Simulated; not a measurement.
# S4F4Nd4, r2SCAN: a self-consistent calculation at fixed positions

Program: an electronic-structure code (development build), plane waves with its own PAW datasets. The cell is a slab in vacuum. It was generated, and needn't be a real material.

## Input

Lengths are in Å, energies in eV and positions fractional. Keys for the starting density, mixing and convergence are left out.

```yaml
crystal:
  lattice:
    - [7.12204, 0.0, 0.0]
    - [0.069084, -3.988271, 0.0]
    - [0.0, 0.0, 18.814225]
  atoms:
    - { symbol: S, position: [0.660718, 0.233448, 0.043417] }
    - { symbol: S, position: [0.640611, 0.228292, 0.267068] }
    - { symbol: S, position: [0.3272, 0.745139, 0.161333] }
    - { symbol: S, position: [0.363201, 0.738163, 0.363315] }
    - { symbol: F, position: [0.992182, 0.292985, 0.160862] }
    - { symbol: F, position: [0.019977, 0.244663, 0.368714] }
    - { symbol: F, position: [0.993195, 0.74264, 0.055727] }
    - { symbol: F, position: [0.986725, 0.731759, 0.249074] }
    - { symbol: Nd, position: [0.230972, 0.227829, 0.046232] }
    - { symbol: Nd, position: [0.202782, 0.184592, 0.25603] }
    - { symbol: Nd, position: [0.73813, 0.797193, 0.157689] }
    - { symbol: Nd, position: [0.77867, 0.770347, 0.382068] }
kpoints:
  mp_grid: { grid: [3, 5, 1], shift: [0.0, 0.0, 0.0] }
magnetization:
  spin_polarized: false
scf:
  occupations: { method: gaussian, width: 0.1273 }
  lower_state_search: standard
hamiltonian:
  pseudopotentials: { kind: paw }
  xc: r2scan
basis:
  ecutwfc: 500
```

## Result

- Free energy: -36251.0951 eV per cell, -3020.9246 eV per atom (its zero depends on the PAW datasets)
- Energy extrapolated to zero smearing: -36250.7658 eV per cell
- Valence electrons: 108
- k-points at the start of the run: 8
- Spin: not polarised

Electrons near each atom are the smooth valence density's integral over a sphere (radii in Å: S 1.32, F 0.96, Nd 1.40). The spheres may overlap, only waves up to 11 Å⁻¹ are summed, and the values aren't ionic charges.

| Atom | Electrons |
|---|---|
| S 1 | 5.20 |
| S 2 | 5.30 |
| S 3 | 5.41 |
| S 4 | 5.17 |
| F 5 | 6.73 |
| F 6 | 6.69 |
| F 7 | 6.69 |
| F 8 | 6.74 |
| Nd 9 | 11.34 |
| Nd 10 | 11.38 |
| Nd 11 | 11.33 |
| Nd 12 | 11.36 |

Long-wave Fourier components of the smooth valence density, as the integral over the cell of the density times exp(-iG·r), in electrons:

| h k l | d, Å | Re | Im |
|---|---|---|---|
| 0 0 1 | 18.814 | 19.9 | -75.6 |
| 0 0 2 | 9.407 | -15.2 | -10.0 |
| 1 0 0 | 7.121 | 20.6 | 0.61 |
| 1 0 1 | 6.660 | 4.64 | -22.2 |
| 1 0 -1 | 6.660 | 1.81 | 8.37 |
| 0 0 3 | 6.271 | 10.6 | -14.6 |
| 1 0 2 | 5.678 | -7.69 | -2.17 |
| 1 0 -2 | 5.678 | -0.93 | 1.94 |
| 1 0 3 | 4.706 | 8.89 | -8.99 |
| 1 0 -3 | 4.706 | -5.61 | -4.36 |
| 0 0 4 | 4.704 | -6.63 | -7.47 |
| 0 1 0 | 3.988 | 6.45 | 0.60 |
| 1 0 4 | 3.925 | -11.4 | -16.8 |
| 1 0 -4 | 3.925 | 10.4 | -13.9 |

This state isn't known to be the ground state. Spin polarisation was switched off, and a magnetic state may lie much lower.
